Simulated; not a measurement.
# Sn2V2Ni3, PBE: a self-consistent calculation at fixed positions

Program: an electronic-structure code (development build), plane waves with its own PAW datasets. The cell is a known structure type with other elements put in, at an estimated volume. It was generated, and needn't be a real material.

## Input

Lengths are in Å, energies in eV and positions fractional. Keys for the starting density, mixing and convergence are left out.

```yaml
crystal:
  lattice:
    - [5.120919, 0.0, 0.0]
    - [2.507649, 4.464922, 0.0]
    - [2.507649, 1.467697, 4.216798]
  atoms:
    - { symbol: Sn, position: [0.5, 0.5, 0.5] }
    - { symbol: V, position: [0.215, 0.215, 0.215] }
    - { symbol: V, position: [0.785, 0.785, 0.785] }
    - { symbol: Sn, position: [0.0, 0.0, 0.0] }
    - { symbol: Ni, position: [0.0, 0.5, 0.5] }
    - { symbol: Ni, position: [0.5, 0.0, 0.5] }
    - { symbol: Ni, position: [0.5, 0.5, 0.0] }
kpoints:
  mp_grid: { grid: [4, 4, 4], shift: [0.0, 0.0, 0.0] }
magnetization:
  spin_polarized: false
scf:
  occupations: { method: fermi_dirac }
  lower_state_search: "off"
hamiltonian:
  pseudopotentials: { kind: paw }
  xc: pbe
basis:
  ecutwfc: 420
```

## Result

- Free energy: -35387.0915 eV per cell, -5055.2988 eV per atom (its zero depends on the PAW datasets)
- Energy extrapolated to zero smearing: -35386.9629 eV per cell
- Valence electrons: 108
- k-points at the start of the run: 13
- Spin: not polarised

Electrons near each atom are the smooth valence density's integral over a sphere (radii in Å: Sn 1.40, V 1.40, Ni 1.38). The spheres may overlap, only waves up to 11 Å⁻¹ are summed, and the values aren't ionic charges.

| Atom | Electrons |
|---|---|
| Sn 1 | 12.62 |
| V 2 | 12.94 |
| V 3 | 12.94 |
| Sn 4 | 12.65 |
| Ni 5 | 18.55 |
| Ni 6 | 18.55 |
| Ni 7 | 18.55 |

Long-wave Fourier components of the smooth valence density, as its integral over the cell times exp(-iG·r), in electrons:

| h k l | d, Å | Re | Im |
|---|---|---|---|
| 1 0 0 | 4.217 | -11.0 | 0.00 |
| 0 0 1 | 4.217 | -11.0 | 0.00 |
| 0 1 0 | 4.217 | -11.0 | 0.00 |
| 1 1 1 | 4.160 | 33.9 | 0.00 |
| 0 1 1 | 3.639 | -13.0 | 0.00 |
| 1 0 1 | 3.639 | -13.0 | 0.00 |
| 1 1 0 | 3.639 | -13.0 | 0.00 |
| 0 1 -1 | 2.587 | 16.5 | 0.00 |
| 1 0 -1 | 2.587 | 16.5 | 0.00 |
| 1 -1 0 | 2.587 | 16.5 | 0.00 |
| 2 1 1 | 2.560 | 10.9 | 0.00 |
| 1 1 2 | 2.560 | 10.9 | 0.00 |
| 1 2 1 | 2.560 | 10.9 | 0.00 |
| 1 1 -1 | 2.205 | 36.7 | 0.00 |

This state isn't known to be the ground state.
